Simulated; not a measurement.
# GeO2La2, r2SCAN: a self-consistent calculation at fixed positions

Program: an electronic-structure code (development build), plane waves with its own PAW datasets. The cell is a known structure type with other elements put in, at an estimated volume. It was generated, and needn't be a real material.

## Input

Lengths are in Å, energies in eV and positions fractional. Keys for the starting density, mixing and convergence are left out.

```yaml
crystal:
  lattice:
    - [3.702334, 0.0, 0.0]
    - [-1.851167, 3.206316, 0.0]
    - [0.0, 0.0, 9.039983]
  atoms:
    - { symbol: Ge, position: [0.0, 0.0, 0.5] }
    - { symbol: O, position: [0.3333, 0.6667, 0.84441] }
    - { symbol: O, position: [0.6667, 0.3333, 0.15559] }
    - { symbol: La, position: [0.3333, 0.6667, 0.34534] }
    - { symbol: La, position: [0.6667, 0.3333, 0.65466] }
kpoints:
  mp_grid: { grid: [6, 6, 2], shift: [0.0, 0.0, 0.5] }
magnetization:
  spin_polarized: false
scf:
  occupations: { method: fermi_dirac }
  lower_state_search: "off"
hamiltonian:
  pseudopotentials: { kind: paw }
  xc: r2scan
basis:
  ecutwfc: 500
```

## Result

- Free energy: -17962.3854 eV per cell, -3592.4771 eV per atom (its zero depends on the PAW datasets)
- Energy extrapolated to zero smearing: -17962.2586 eV per cell
- Valence electrons: 48
- k-points at the start of the run: 21
- Spin: not polarised

Electrons near each atom are the smooth valence density's integral over a sphere (radii in Å: Ge 1.40, O 0.95, La 1.40). The spheres may overlap, only waves up to 11 Å⁻¹ are summed, and the values aren't ionic charges.

| Atom | Electrons |
|---|---|
| Ge 1 | 14.14 |
| O 2 | 5.34 |
| O 3 | 5.34 |
| La 4 | 8.56 |
| La 5 | 8.56 |

Long-wave Fourier components of the smooth valence density, as its integral over the cell times exp(-iG·r), in electrons:

| h k l | d, Å | Re | Im |
|---|---|---|---|
| 0 0 1 | 9.040 | -17.5 | 0.00 |
| 0 0 2 | 4.520 | 3.18 | 0.00 |
| 0 1 0 | 3.206 | 1.06 | 0.00 |
| 1 0 0 | 3.206 | 1.06 | 0.00 |
| 1 -1 0 | 3.206 | 1.05 | 0.00 |
| 0 1 1 | 3.022 | -10.6 | 0.00 |
| 0 1 -1 | 3.022 | -9.34 | 0.00 |
| 1 0 1 | 3.022 | -9.34 | 0.00 |
| 1 0 -1 | 3.022 | -10.6 | 0.00 |
| 1 -1 1 | 3.022 | -10.6 | 0.00 |
| 1 -1 -1 | 3.022 | -9.34 | 0.00 |
| 0 0 3 | 3.013 | -10.6 | 0.00 |
| 0 1 2 | 2.615 | 0.31 | 0.00 |
| 0 1 -2 | 2.615 | 23.1 | 0.00 |

This state isn't known to be the ground state.
